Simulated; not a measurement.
# PN2C2SnOH7, r2SCAN: a self-consistent calculation at fixed positions

Program: an electronic-structure code (development build), plane waves with its own PAW datasets. The system is an isolated atom, molecule or cluster in a periodic box.

## Input

Lengths are in Å, energies in eV and positions fractional. Keys for the starting density, mixing and convergence are left out.

```yaml
crystal:
  lattice:
    - [11.7445, 0.0, 0.0]
    - [0.0, 12.837737, 0.0]
    - [0.0, 0.0, 10.417966]
  atoms:
    - { symbol: P, position: [0.317581003, 0.338760873, 0.524832397] }
    - { symbol: "N", position: [0.399695039, 0.330429223, 0.410213522] }
    - { symbol: "N", position: [0.505723266, 0.290536416, 0.423172298] }
    - { symbol: C, position: [0.595914172, 0.342107919, 0.444339909] }
    - { symbol: Sn, position: [0.592096036, 0.508793412, 0.468235162] }
    - { symbol: O, position: [0.434517521, 0.563599374, 0.454632554] }
    - { symbol: C, position: [0.415727214, 0.648344692, 0.53730247] }
    - { symbol: H, position: [0.354765203, 0.304383024, 0.641980988] }
    - { symbol: H, position: [0.675710872, 0.302737894, 0.44833711] }
    - { symbol: H, position: [0.682418997, 0.567797643, 0.358019012] }
    - { symbol: H, position: [0.646382378, 0.542408926, 0.619842293] }
    - { symbol: H, position: [0.429345699, 0.619380424, 0.63333875] }
    - { symbol: H, position: [0.472973987, 0.709463584, 0.509609778] }
    - { symbol: H, position: [0.328712091, 0.674410269, 0.525608415] }
kpoints:
  mp_grid: { grid: [1, 1, 1], shift: [0.0, 0.0, 0.0] }
magnetization:
  spin_polarized: false
scf:
  occupations: { method: gaussian, width: 0.0419 }
  lower_state_search: "off"
hamiltonian:
  pseudopotentials: { kind: paw }
  xc: r2scan
basis:
  ecutwfc: 500
```

## Result

- Free energy: -8745.5996 eV per cell, -624.6857 eV per atom (its zero depends on the PAW datasets)
- Energy extrapolated to zero smearing: -8745.5996 eV per cell
- Valence electrons: 50
- k-points at the start of the run: 1
- Spin: not polarised

Electrons near each atom are the smooth valence density's integral over a sphere (radii in Å: P 1.39, N 1.02, C 1.06, Sn 1.40, O 0.95, H 0.66). The spheres may overlap, only waves up to 11 Å⁻¹ are summed, and the values aren't ionic charges.

| Atom | Electrons |
|---|---|
| P 1 | 5.57 |
| N 2 | 5.40 |
| N 3 | 5.55 |
| C 4 | 4.66 |
| Sn 5 | 12.59 |
| O 6 | 5.88 |
| C 7 | 4.85 |
| H 8 | 0.80 |
| H 9 | 0.90 |
| H 10 | 0.65 |
| H 11 | 0.65 |
| H 12 | 0.91 |
| H 13 | 0.92 |
| H 14 | 0.90 |

Long-wave Fourier components of the smooth valence density, as its integral over the cell times exp(-iG·r), in electrons:

| h k l | d, Å | Re | Im |
|---|---|---|---|
| 0 1 0 | 12.838 | -33.3 | -8.78 |
| 1 0 0 | 11.745 | -38.1 | -1.56 |
| 0 0 1 | 10.418 | -44.1 | -7.70 |
| 1 1 0 | 8.665 | 24.3 | 3.38 |
| 1 -1 0 | 8.665 | 26.8 | -7.77 |
| 0 1 1 | 8.089 | 24.7 | 12.1 |
| 0 1 -1 | 8.089 | 34.6 | 2.12 |
| 1 0 1 | 7.794 | 36.0 | 8.03 |
| 1 0 -1 | 7.794 | 31.4 | -5.50 |
| 1 1 1 | 6.662 | -19.3 | -6.53 |
| 1 1 -1 | 6.662 | -25.4 | 1.73 |
| 1 -1 1 | 6.662 | -29.5 | 2.00 |
| 1 -1 -1 | 6.662 | -17.3 | 10.5 |
| 0 2 0 | 6.419 | 4.19 | 1.86 |

This state isn't known to be the ground state.
